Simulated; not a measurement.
# Sr2Ga8, a composed functional: a self-consistent calculation at fixed positions

Program: an electronic-structure code (development build), plane waves with its own PAW datasets. The cell is a crystal's, with a point defect. It was generated, and needn't be a real material.

## Input

Lengths are in Å, energies in eV and positions fractional. Keys for the starting density, mixing and convergence are left out.

```yaml
crystal:
  lattice:
    - [-2.081501, 6.858371, 5.528282]
    - [4.446961, 0.078859, 0.01957]
    - [2.239218, 2.186868, -5.340157]
  atoms:
    - { symbol: Sr, position: [0.00103, 0.001873, 0.987412] }
    - { symbol: Ga, position: [0.501896, 0.037714, 0.502411] }
    - { symbol: Ga, position: [0.214583, 0.43944, 0.436065] }
    - { symbol: Ga, position: [0.698101, 0.398223, 0.934155] }
    - { symbol: Ga, position: [0.29722, 0.619902, 0.080453] }
    - { symbol: Ga, position: [0.809039, 0.623227, 0.59499] }
    - { symbol: Sr, position: [0.375682, 0.225563, 0.87855] }
    - { symbol: Ga, position: [0.857834, 0.229164, 0.339929] }
    - { symbol: Ga, position: [0.133494, 0.776824, 0.611534] }
    - { symbol: Ga, position: [0.641219, 0.799067, 0.134359] }
kpoints:
  mp_grid: { grid: [2, 5, 3], shift: [0.5, 0.5, 0.0] }
magnetization:
  spin_polarized: false
scf:
  occupations: { method: fermi_dirac }
  lower_state_search: "off"
hamiltonian:
  pseudopotentials: { kind: paw }
  xc: { exchange: rpbe, correlation: lyp }
basis:
  ecutwfc: 420
```

## Result

- Free energy: -37408.8990 eV per cell, -3740.8899 eV per atom (its zero depends on the PAW datasets)
- Energy extrapolated to zero smearing: -37408.8183 eV per cell
- Valence electrons: 124
- k-points at the start of the run: 15
- Spin: not polarised

Electrons near each atom are the smooth valence density's integral over a sphere (radii in Å: Sr 1.40, Ga 1.40). The spheres may overlap, only waves up to 11 Å⁻¹ are summed, and the values aren't ionic charges.

| Atom | Electrons |
|---|---|
| Sr 1 | 8.05 |
| Ga 2 | 11.62 |
| Ga 3 | 12.20 |
| Ga 4 | 12.29 |
| Ga 5 | 12.23 |
| Ga 6 | 12.07 |
| Sr 7 | 8.42 |
| Ga 8 | 12.04 |
| Ga 9 | 12.05 |
| Ga 10 | 12.04 |

Long-wave Fourier components of the smooth valence density, as its integral over the cell times exp(-iG·r), in electrons:

| h k l | d, Å | Re | Im |
|---|---|---|---|
| 1 0 0 | 8.460 | -2.00 | 3.14 |
| 0 0 1 | 5.516 | -5.18 | -3.77 |
| 1 0 -1 | 5.393 | -14.8 | 2.90 |
| 2 0 0 | 4.230 | -23.3 | -2.33 |
| 0 1 0 | 4.121 | -9.80 | 5.58 |
| 1 0 1 | 4.106 | -8.32 | 7.85 |
| 1 -1 -1 | 4.098 | -20.2 | 1.12 |
| 2 0 -1 | 3.958 | -6.76 | -5.65 |
| 0 1 1 | 3.957 | -5.85 | -0.84 |
| 1 -1 0 | 3.863 | -10.5 | 0.97 |
| 1 1 0 | 3.564 | 1.24 | 5.47 |
| 2 -1 -1 | 3.468 | -0.54 | -7.62 |
| 1 1 1 | 3.225 | 18.8 | -9.78 |
| 2 -1 0 | 3.115 | 18.3 | 2.86 |

This state isn't known to be the ground state.
